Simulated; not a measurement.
# S6PdTa2, PBE: a self-consistent calculation at fixed positions

Program: an electronic-structure code (development build), plane waves with its own PAW datasets. The cell is disordered. It was generated, and needn't be a real material.

## Input

Lengths are in Å, energies in eV and positions fractional. Keys for the starting density, mixing and convergence are left out.

```yaml
crystal:
  lattice:
    - [6.471113, 0.70682, 0.863625]
    - [-0.271611, 6.661385, 0.232698]
    - [0.314632, -0.995114, 4.592978]
  atoms:
    - { symbol: S, position: [0.060489, 0.579652, 0.249828] }
    - { symbol: S, position: [0.713155, 0.093697, 0.454955] }
    - { symbol: Pd, position: [0.365179, 0.567253, 0.579563] }
    - { symbol: S, position: [0.095687, 0.211365, 0.519857] }
    - { symbol: S, position: [0.696561, 0.593359, 0.149109] }
    - { symbol: Ta, position: [0.401894, 0.245831, 0.991778] }
    - { symbol: Ta, position: [0.029001, 0.924134, 0.93237] }
    - { symbol: S, position: [0.7766, 0.465091, 0.600052] }
    - { symbol: S, position: [0.619135, 0.830897, 0.808993] }
kpoints:
  mp_grid: { grid: [3, 3, 4], shift: [0.5, 0.0, 0.5] }
magnetization:
  spin_polarized: false
scf:
  occupations: { method: fermi_dirac }
  lower_state_search: "off"
hamiltonian:
  pseudopotentials: { kind: paw }
  xc: pbe
basis:
  ecutwfc: 420
```

## Result

- Free energy: -32241.5769 eV per cell, -3582.3974 eV per atom (its zero depends on the PAW datasets)
- Energy extrapolated to zero smearing: -32241.4222 eV per cell
- Valence electrons: 80
- k-points at the start of the run: 18
- Spin: not polarised

Electrons near each atom are the smooth valence density's integral over a sphere (radii in Å: S 1.32, Pd 1.40, Ta 1.40). The spheres may overlap, only waves up to 11 Å⁻¹ are summed, and the values aren't ionic charges.

| Atom | Electrons |
|---|---|
| S 1 | 5.11 |
| S 2 | 5.09 |
| Pd 3 | 17.02 |
| S 4 | 5.07 |
| S 5 | 5.12 |
| Ta 6 | 10.56 |
| Ta 7 | 10.56 |
| S 8 | 5.15 |
| S 9 | 5.13 |

Long-wave Fourier components of the smooth valence density, as its integral over the cell times exp(-iG·r), in electrons:

| h k l | d, Å | Re | Im |
|---|---|---|---|
| 0 1 0 | 6.525 | -10.5 | 1.61 |
| 1 0 0 | 6.433 | -5.84 | -7.33 |
| 1 1 0 | 4.845 | 9.34 | 10.1 |
| 0 0 1 | 4.551 | -2.81 | 9.41 |
| 1 -1 0 | 4.356 | 15.0 | 3.69 |
| 0 1 -1 | 4.131 | 19.4 | -2.90 |
| 1 0 1 | 4.096 | 8.58 | -3.95 |
| 1 -1 1 | 3.652 | 2.55 | -17.0 |
| 0 1 1 | 3.432 | 11.7 | -0.70 |
| 1 0 -1 | 3.424 | 0.45 | 6.47 |
| 1 1 -1 | 3.323 | -9.74 | -4.15 |
| 1 1 1 | 3.311 | -9.54 | 10.9 |
| 0 2 0 | 3.263 | 7.67 | -9.37 |
| 2 0 0 | 3.216 | 2.97 | 6.56 |

This state isn't known to be the ground state.
